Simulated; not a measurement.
# Ni6MnO7, r2SCAN: a self-consistent calculation at fixed positions

Program: an electronic-structure code (development build), plane waves with its own PAW datasets. The cell is a crystal's, with a point defect. It was generated, and needn't be a real material.

## Input

Lengths are in Å, energies in eV and positions fractional. Keys for the starting density, mixing and convergence are left out.

```yaml
crystal:
  lattice:
    - [0.005765, 4.082039, 4.102448]
    - [4.081912, 0.04235, 4.065863]
    - [4.051162, 4.014704, 0.0731]
  atoms:
    - { symbol: Ni, position: [0.504796, 0.987766, 0.007082] }
    - { symbol: Ni, position: [0.492912, 0.020114, 0.500121] }
    - { symbol: Ni, position: [0.983686, 0.486679, 0.541575] }
    - { symbol: Ni, position: [0.998036, 0.484312, 0.016653] }
    - { symbol: Ni, position: [0.542844, 0.463505, 0.973471] }
    - { symbol: Ni, position: [0.003547, 0.010015, 0.527223] }
    - { symbol: Mn, position: [0.007626, 0.998475, 0.982932] }
    - { symbol: O, position: [0.264121, 0.243886, 0.238577] }
    - { symbol: O, position: [0.735542, 0.757042, 0.766043] }
    - { symbol: O, position: [0.759607, 0.210948, 0.24646] }
    - { symbol: O, position: [0.237882, 0.774624, 0.234857] }
    - { symbol: O, position: [0.259119, 0.75396, 0.769912] }
    - { symbol: O, position: [0.228338, 0.235019, 0.744288] }
    - { symbol: O, position: [0.768442, 0.764558, 0.243354] }
kpoints:
  mp_grid: { grid: [4, 4, 4], shift: [0.5, 0.5, 0.5] }
magnetization:
  spin_polarized: false
scf:
  occupations: { method: fermi_dirac }
  lower_state_search: "off"
hamiltonian:
  pseudopotentials: { kind: paw }
  xc: r2scan
basis:
  ecutwfc: 500
```

## Result

- Free energy: -42946.9678 eV per cell, -3067.6406 eV per atom (its zero depends on the PAW datasets)
- Energy extrapolated to zero smearing: -42946.7291 eV per cell
- Valence electrons: 165
- k-points at the start of the run: 32
- Spin: not polarised

Electrons near each atom are the smooth valence density's integral over a sphere (radii in Å: Ni 1.38, Mn 1.40, O 0.95). The spheres may overlap, only waves up to 11 Å⁻¹ are summed, and the values aren't ionic charges.

| Atom | Electrons |
|---|---|
| Ni 1 | 17.99 |
| Ni 2 | 18.38 |
| Ni 3 | 18.03 |
| Ni 4 | 17.79 |
| Ni 5 | 17.93 |
| Ni 6 | 17.70 |
| Mn 7 | 15.90 |
| O 8 | 5.75 |
| O 9 | 5.76 |
| O 10 | 5.75 |
| O 11 | 5.65 |
| O 12 | 5.74 |
| O 13 | 5.82 |
| O 14 | 5.72 |

Long-wave Fourier components of the smooth valence density, as its integral over the cell times exp(-iG·r), in electrons:

| h k l | d, Å | Re | Im |
|---|---|---|---|
| 1 1 1 | 4.718 | 17.0 | -0.88 |
| 1 0 0 | 4.710 | 13.9 | -0.40 |
| 0 1 0 | 4.653 | 16.4 | -2.71 |
| 0 0 1 | 4.606 | 15.0 | 3.06 |
| 0 1 1 | 4.064 | -21.6 | -1.42 |
| 1 1 0 | 4.046 | -22.7 | -6.31 |
| 1 0 1 | 4.026 | -12.9 | 6.69 |
| 2 1 1 | 2.894 | -11.3 | 4.59 |
| 1 2 1 | 2.880 | -18.6 | -4.31 |
| 1 -1 0 | 2.869 | -13.3 | -5.72 |
| 1 0 -1 | 2.854 | -18.6 | -0.36 |
| 1 1 2 | 2.851 | -13.2 | 7.91 |
| 0 1 -1 | 2.816 | -12.6 | 4.63 |
| 2 2 1 | 2.463 | 8.91 | 4.21 |

This state isn't known to be the ground state.
